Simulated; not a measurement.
# GaHGeSr, BLYP: a self-consistent calculation at fixed positions

Program: an electronic-structure code (development build), plane waves with its own PAW datasets. The cell is a known structure type with other elements put in, then strained and with its atoms displaced. It was generated, and needn't be a real material.

## Input

Lengths are in Å, energies in eV and positions fractional. Keys for the starting density, mixing and convergence are left out.

```yaml
crystal:
  lattice:
    - [2.070232, 3.558429, -0.00491]
    - [-2.192785, 3.629185, 0.062769]
    - [-0.078254, 0.038625, 4.907433]
  atoms:
    - { symbol: Ga, position: [0.650035, 0.648939, 0.530753] }
    - { symbol: H, position: [0.708654, 0.678873, 0.919022] }
    - { symbol: Ge, position: [0.452979, 0.275553, 0.418719] }
    - { symbol: Sr, position: [0.064916, 0.941407, 0.024012] }
kpoints:
  mp_grid: { grid: [5, 5, 4], shift: [0.0, 0.5, 0.5] }
magnetization:
  spin_polarized: false
scf:
  occupations: { method: fermi_dirac }
  lower_state_search: "off"
hamiltonian:
  pseudopotentials: { kind: paw }
  xc: blyp
basis:
  ecutwfc: 420
```

## Result

- Free energy: -11671.2456 eV per cell, -2917.8114 eV per atom (its zero depends on the PAW datasets)
- Energy extrapolated to zero smearing: -11671.2385 eV per cell
- Valence electrons: 38
- k-points at the start of the run: 50
- Spin: not polarised

Electrons near each atom are the smooth valence density's integral over a sphere (radii in Å: Ga 1.40, H 0.66, Ge 1.40, Sr 1.40). The spheres may overlap, only waves up to 11 Å⁻¹ are summed, and the values aren't ionic charges.

| Atom | Electrons |
|---|---|
| Ga 1 | 12.27 |
| H 2 | 0.68 |
| Ge 3 | 13.25 |
| Sr 4 | 8.10 |

Long-wave Fourier components of the smooth valence density, as its integral over the cell times exp(-iG·r), in electrons:

| h k l | d, Å | Re | Im |
|---|---|---|---|
| 0 0 1 | 4.905 | -13.5 | -4.41 |
| 0 1 0 | 3.719 | -2.76 | 0.17 |
| 1 0 0 | 3.612 | -11.2 | 3.50 |
| 1 1 0 | 3.592 | 0.46 | 0.46 |
| 0 1 1 | 3.015 | 4.45 | 2.41 |
| 1 0 -1 | 2.935 | 20.5 | -8.59 |
| 1 1 1 | 2.919 | 14.2 | -1.34 |
| 0 1 -1 | 2.914 | 16.5 | 4.39 |
| 1 0 1 | 2.882 | 13.5 | -2.99 |
| 1 1 -1 | 2.877 | 1.14 | 0.33 |
| 0 0 2 | 2.453 | 15.6 | 3.71 |
| 1 -1 0 | 2.130 | 13.1 | -8.88 |
| 1 2 0 | 2.118 | 17.4 | 2.73 |
| 0 1 2 | 2.081 | 5.94 | 2.34 |

This state isn't known to be the ground state.
